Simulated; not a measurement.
# Au2Tl2Cl8, r2SCAN: a self-consistent calculation at fixed positions

Program: an electronic-structure code (development build), plane waves with its own PAW datasets. The cell is strained, with displaced atoms. It was generated, and needn't be a real material.

## Input

Lengths are in Å, energies in eV and positions fractional. Keys for the starting density, mixing and convergence are left out.

```yaml
crystal:
  lattice:
    - [0.112339, 5.741439, 0.082615]
    - [5.948943, -2.752132, 0.049243]
    - [1.840822, -0.095153, -9.546491]
  atoms:
    - { symbol: Au, position: [0.980871, 0.459909, 0.500069] }
    - { symbol: Au, position: [0.535245, 0.507464, 0.008529] }
    - { symbol: Tl, position: [0.247794, 0.979458, 0.763991] }
    - { symbol: Tl, position: [0.761678, 0.978674, 0.265981] }
    - { symbol: Cl, position: [0.762843, 0.113703, 0.567075] }
    - { symbol: Cl, position: [0.675415, 0.883022, 0.913375] }
    - { symbol: Cl, position: [0.201054, 0.861156, 0.404548] }
    - { symbol: Cl, position: [0.354764, 0.105402, 0.064876] }
    - { symbol: Cl, position: [0.765435, 0.54103, 0.63227] }
    - { symbol: Cl, position: [0.161885, 0.450076, 0.865726] }
    - { symbol: Cl, position: [0.203773, 0.447326, 0.347814] }
    - { symbol: Cl, position: [0.801525, 0.541908, 0.166238] }
kpoints:
  mp_grid: { grid: [4, 3, 2], shift: [0.5, 0.0, 0.5] }
magnetization:
  spin_polarized: false
scf:
  occupations: { method: fermi_dirac }
  lower_state_search: "off"
hamiltonian:
  pseudopotentials: { kind: paw }
  xc: r2scan
basis:
  ecutwfc: 500
```

## Result

- Free energy: -57918.4228 eV per cell, -4826.5352 eV per atom (its zero depends on the PAW datasets)
- Energy extrapolated to zero smearing: -57918.4219 eV per cell
- Valence electrons: 120
- k-points at the start of the run: 12
- Spin: not polarised

Electrons near each atom are the smooth valence density's integral over a sphere (radii in Å: Au 1.40, Tl 1.40, Cl 1.28). The spheres may overlap, only waves up to 11 Å⁻¹ are summed, and the values aren't ionic charges.

| Atom | Electrons |
|---|---|
| Au 1 | 18.73 |
| Au 2 | 18.04 |
| Tl 3 | 11.11 |
| Tl 4 | 11.11 |
| Cl 5 | 6.43 |
| Cl 6 | 6.24 |
| Cl 7 | 6.20 |
| Cl 8 | 6.19 |
| Cl 9 | 6.49 |
| Cl 10 | 6.16 |
| Cl 11 | 6.62 |
| Cl 12 | 6.39 |

Long-wave Fourier components of the smooth valence density, as its integral over the cell times exp(-iG·r), in electrons:

| h k l | d, Å | Re | Im |
|---|---|---|---|
| 0 0 1 | 9.570 | -0.48 | -2.45 |
| 0 1 0 | 5.909 | -16.4 | -0.27 |
| 0 1 1 | 5.475 | 1.35 | 6.14 |
| 1 0 0 | 5.252 | 4.28 | 6.82 |
| 1 -1 0 | 5.074 | -4.38 | -1.32 |
| 0 0 2 | 4.785 | 17.5 | 4.24 |
| 1 0 1 | 4.710 | -25.1 | -2.49 |
| 1 -1 -1 | 4.680 | 24.7 | -2.73 |
| 0 1 -1 | 4.675 | -0.09 | 2.21 |
| 1 0 -1 | 4.505 | -44.2 | -1.13 |
| 1 -1 1 | 4.309 | 42.2 | -8.48 |
| 0 1 2 | 4.085 | -38.6 | -1.30 |
| 1 -1 -2 | 3.668 | 15.1 | 1.94 |
| 1 0 2 | 3.634 | 13.1 | 9.29 |

This state isn't known to be the ground state.
